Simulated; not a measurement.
# Al2Tl2, r2SCAN: a self-consistent calculation at fixed positions

Program: an electronic-structure code (development build), plane waves with its own PAW datasets. The cell is a known structure type with other elements put in, at an estimated volume. It was generated, and needn't be a real material.

## Input

Lengths are in Å, energies in eV and positions fractional. Keys for the starting density, mixing and convergence are left out.

```yaml
crystal:
  lattice:
    - [3.284228, 0.0, 0.0]
    - [-1.642114, 2.84424, 0.0]
    - [-1.642114, 0.94808, 9.891306]
  atoms:
    - { symbol: Al, position: [0.37457, 0.62543, 0.12371] }
    - { symbol: Al, position: [0.62543, 0.37457, 0.87629] }
    - { symbol: Tl, position: [0.8782, 0.1218, 0.6346] }
    - { symbol: Tl, position: [0.1218, 0.8782, 0.3654] }
kpoints:
  mp_grid: { grid: [6, 6, 2], shift: [0.0, 0.0, 0.0] }
magnetization:
  spin_polarized: false
scf:
  occupations: { method: fermi_dirac, width: 0.011 }
  lower_state_search: "off"
hamiltonian:
  pseudopotentials: { kind: paw }
  xc: r2scan
basis:
  ecutwfc: 500
```

## Result

- Free energy: -23996.7435 eV per cell, -5999.1859 eV per atom (its zero depends on the PAW datasets)
- Energy extrapolated to zero smearing: -23996.7431 eV per cell
- Valence electrons: 32
- k-points at the start of the run: 26
- Spin: not polarised

Electrons near each atom are the smooth valence density's integral over a sphere (radii in Å: Al 1.40, Tl 1.40). The spheres may overlap, only waves up to 11 Å⁻¹ are summed, and the values aren't ionic charges.

| Atom | Electrons |
|---|---|
| Al 1 | 1.75 |
| Al 2 | 1.75 |
| Tl 3 | 11.37 |
| Tl 4 | 11.37 |

Long-wave Fourier components of the smooth valence density, as its integral over the cell times exp(-iG·r), in electrons:

| h k l | d, Å | Re | Im |
|---|---|---|---|
| 0 0 1 | 9.891 | -12.4 | 0.00 |
| 0 0 2 | 4.946 | -2.35 | 0.00 |
| 0 0 3 | 3.297 | 11.6 | 0.00 |
| 0 1 0 | 2.831 | 8.92 | 0.00 |
| 1 0 0 | 2.831 | 8.92 | 0.00 |
| 1 -1 -1 | 2.831 | 8.91 | 0.00 |
| 0 1 1 | 2.793 | 0.52 | 0.00 |
| 1 0 -1 | 2.793 | 0.52 | 0.00 |
| 1 -1 0 | 2.793 | 0.51 | 0.00 |
| 0 1 -1 | 2.656 | -12.3 | 0.00 |
| 1 0 1 | 2.656 | -12.3 | 0.00 |
| 1 -1 -2 | 2.656 | -12.3 | 0.00 |
| 0 1 2 | 2.565 | -8.68 | 0.00 |
| 1 0 -2 | 2.565 | -8.68 | 0.00 |

This state isn't known to be the ground state.
